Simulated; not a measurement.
# W4, a composed functional: a self-consistent calculation at fixed positions

Program: an electronic-structure code (development build), plane waves with its own PAW datasets. The cell is a known structure type with other elements put in, then strained and with its atoms displaced. It was generated, and needn't be a real material.

## Input

Lengths are in Å, energies in eV and positions fractional. Keys for the starting density, mixing and convergence are left out.

```yaml
crystal:
  lattice:
    - [1.450316, 2.601111, -0.006478]
    - [-1.463568, 2.608762, 0.006103]
    - [-0.040743, -0.000701, 9.451219]
  atoms:
    - { symbol: W, position: [0.095429, 0.98028, 0.995711], spin: 1.0 }
    - { symbol: W, position: [0.053627, 0.928774, 0.502965], spin: 1.0 }
    - { symbol: W, position: [0.300307, 0.389162, 0.747256], spin: 1.0 }
    - { symbol: W, position: [0.685216, 0.687129, 0.257643], spin: 1.0 }
kpoints:
  mp_grid: { grid: [7, 7, 2], shift: [0, 0, 0] }
magnetization:
  spin_polarized: true
scf:
  occupations: { method: fermi_dirac, width: 0.0472 }
hamiltonian:
  pseudopotentials: { kind: paw }
  xc:
    exchange: pbe
    correlation: pbe
    exx: { coeff: 0.445, omega: 0.137 }
basis:
  ecutwfc: 420
```

## Result

- Free energy: -41542.1391 eV per cell, -10385.5348 eV per atom (its zero depends on the PAW datasets)
- Energy extrapolated to zero smearing: -41542.1359 eV per cell
- Valence electrons: 56
- k-points at the start of the run: 50
- Spin: collinear
- Total spin moment of the cell: about 0.0 μB

Electrons near each atom are the smooth valence density's integral over a sphere (radii in Å: W 1.40). The spheres may overlap, only waves up to 11 Å⁻¹ are summed, and the values aren't ionic charges. The spin moments are the program's own, from other spheres that don't overlap.

| Atom | Electrons | Spin moment, μB |
|---|---|---|
| W 1 | 12.24 | 0.01 |
| W 2 | 12.36 | 0.01 |
| W 3 | 12.36 | 0.01 |
| W 4 | 12.26 | -0.01 |

Long-wave Fourier components of the smooth valence density, as its integral over the cell times exp(-iG·r), in electrons:

| h k l | d, Å | Re | Im |
|---|---|---|---|
| 0 0 1 | 9.451 | -0.86 | 0.61 |
| 0 0 2 | 4.726 | 0.02 | 0.81 |
| 0 0 3 | 3.150 | 1.49 | 0.99 |
| 1 1 0 | 2.605 | 4.94 | -0.79 |
| 0 1 0 | 2.549 | 4.29 | 4.96 |
| 1 0 0 | 2.538 | 6.15 | -5.47 |
| 1 1 -1 | 2.511 | 8.97 | -5.26 |
| 1 1 1 | 2.511 | -9.76 | -1.07 |
| 0 1 1 | 2.465 | 9.24 | -3.83 |
| 0 1 -1 | 2.456 | -7.86 | -0.02 |
| 1 0 -1 | 2.455 | -11.0 | -2.14 |
| 1 0 1 | 2.446 | 9.76 | -0.71 |
| 0 0 4 | 2.363 | 20.3 | -0.45 |
| 1 1 -2 | 2.281 | 13.6 | -2.49 |

This state isn't known to be the ground state.
